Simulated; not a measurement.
# Mo4N2, PBEsol with spin-orbit coupling: a self-consistent calculation at fixed positions

Program: an electronic-structure code (development build), plane waves with its own PAW datasets. The cell is strained, with displaced atoms. It was generated, and needn't be a real material.

## Input

Lengths are in Å, energies in eV and positions fractional. Keys for the starting density, mixing and convergence are left out.

```yaml
crystal:
  lattice:
    - [0.029569, 4.299487, 0.013425]
    - [4.192174, 0.029569, 0.0056]
    - [2.105538, 2.151742, -3.977396]
  atoms:
    - { symbol: Mo, position: [0.184859, 0.238511, 0.573828], spin: 2, spin_axis: [0.4221, 0.43136, -0.79735] }
    - { symbol: Mo, position: [0.98492, 0.482447, 0.979154], spin: 2, spin_axis: [0.4221, 0.43136, -0.79735] }
    - { symbol: Mo, position: [0.50121, 0.94354, 0.059901], spin: 2, spin_axis: [0.4221, 0.43136, -0.79735] }
    - { symbol: Mo, position: [0.691122, 0.81327, 0.496164], spin: 2, spin_axis: [0.4221, 0.43136, -0.79735] }
    - { symbol: "N", position: [0.998484, 0.995448, 0.033281] }
    - { symbol: "N", position: [0.7571, 0.225773, 0.53406] }
kpoints:
  mp_grid: { grid: [5, 5, 5], shift: [0.0, 0.0, 0.5] }
magnetization:
  noncollinear: true
  spin_orbit: true
scf:
  occupations: { method: fermi_dirac }
hamiltonian:
  pseudopotentials: { kind: paw_fr }
  xc: pbesol
basis:
  ecutwfc: 420
```

## Result

- Free energy: -20350.9034 eV per cell, -3391.8172 eV per atom (its zero depends on the PAW datasets)
- Energy extrapolated to zero smearing: -20350.8384 eV per cell
- Valence electrons: 66
- k-points at the start of the run: 125
- Spin: spinor wavefunctions, with every site's spin moment under 0.01 μB

Electrons near each atom are the smooth valence density's integral over a sphere (radii in Å: Mo 1.40, N 1.02). The spheres may overlap, only waves up to 11 Å⁻¹ are summed, and the values aren't ionic charges.

| Atom | Electrons |
|---|---|
| Mo 1 | 13.55 |
| Mo 2 | 13.19 |
| Mo 3 | 13.12 |
| Mo 4 | 13.59 |
| N 5 | 5.49 |
| N 6 | 5.24 |

Long-wave Fourier components of the smooth valence density, as its integral over the cell times exp(-iG·r), in electrons:

| h k l | d, Å | Re | Im |
|---|---|---|---|
| 0 0 1 | 3.987 | 0.27 | 1.88 |
| 1 0 0 | 3.794 | 4.25 | 4.96 |
| 1 0 1 | 3.774 | 7.33 | 2.06 |
| 0 1 0 | 3.714 | 8.08 | -2.07 |
| 0 1 1 | 3.706 | 4.32 | 0.51 |
| 1 1 1 | 3.022 | 0.41 | -2.47 |
| 1 -1 0 | 2.981 | -2.06 | 11.4 |
| 1 1 0 | 2.416 | -17.0 | -5.40 |
| 1 1 2 | 2.401 | -16.6 | 0.20 |
| 1 -1 -1 | 2.390 | -14.5 | -6.80 |
| 1 -1 1 | 2.384 | -14.7 | -1.87 |
| 1 0 -1 | 2.267 | 0.68 | -5.70 |
| 1 0 2 | 2.254 | -0.37 | 6.92 |
| 0 1 -1 | 2.247 | -4.93 | 6.16 |

This state isn't known to be the ground state.
